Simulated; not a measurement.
# K3Sb, PBE0: a self-consistent calculation at fixed positions

Program: an electronic-structure code (development build), plane waves with its own PAW datasets. The cell is strained, with displaced atoms. It was generated, and needn't be a real material.

## Input

Lengths are in Å, energies in eV and positions fractional. Keys for the starting density, mixing and convergence are left out.

```yaml
crystal:
  lattice:
    - [-0.000506, 4.215394, 4.214987]
    - [4.205339, -0.001075, 4.215556]
    - [4.213897, 4.224521, -0.009633]
  atoms:
    - { symbol: K, position: [0.51757, 0.486168, 0.477323] }
    - { symbol: K, position: [0.738552, 0.760093, 0.755868] }
    - { symbol: Sb, position: [0.008557, 0.976122, 0.013005] }
    - { symbol: K, position: [0.245303, 0.241845, 0.256374] }
kpoints:
  mp_grid: { grid: [2, 2, 2], shift: [0, 0, 0] }
magnetization:
  spin_polarized: false
scf:
  occupations: { method: fermi_dirac }
hamiltonian:
  pseudopotentials: { kind: paw }
  xc: pbe0
basis:
  ecutwfc: 420
```

## Result

The hybrid ran on the mesh above. Its free energy and density were then corrected to a 4×4×4 mesh, by adding the change that a PBE run showed between the two meshes.

- Free energy: -11106.3886 eV per cell, -2776.5971 eV per atom (its zero depends on the PAW datasets)
- Valence electrons: 42
- k-points at the start of the run: 8
- Spin: not polarised

Electrons near each atom are the smooth valence density's integral over a sphere (radii in Å: K 1.40, Sb 1.40). The spheres may overlap, only waves up to 11 Å⁻¹ are summed, and the values aren't ionic charges.

| Atom | Electrons |
|---|---|
| K 1 | 7.82 |
| K 2 | 7.85 |
| Sb 3 | 13.07 |
| K 4 | 7.85 |

Long-wave Fourier components of the smooth valence density, as its integral over the cell times exp(-iG·r), in electrons:

| h k l | d, Å | Re | Im |
|---|---|---|---|
| 0 0 1 | 4.880 | 5.48 | -1.98 |
| 0 1 0 | 4.867 | 6.14 | 1.24 |
| 1 0 0 | 4.866 | 5.20 | 0.08 |
| 1 1 1 | 4.865 | 5.05 | -0.64 |
| 1 0 1 | 4.221 | 4.81 | -1.48 |
| 1 1 0 | 4.220 | 4.88 | 0.37 |
| 0 1 1 | 4.210 | 4.74 | 2.78 |
| 0 1 -1 | 2.988 | 23.5 | 2.06 |
| 1 0 -1 | 2.984 | 23.5 | -0.12 |
| 1 1 2 | 2.983 | 23.6 | 0.38 |
| 2 1 1 | 2.981 | 23.7 | 0.27 |
| 1 -1 0 | 2.978 | 23.4 | -2.18 |
| 1 2 1 | 2.977 | 23.5 | 2.45 |
| 1 0 2 | 2.548 | 3.28 | -2.36 |

This state isn't known to be the ground state.
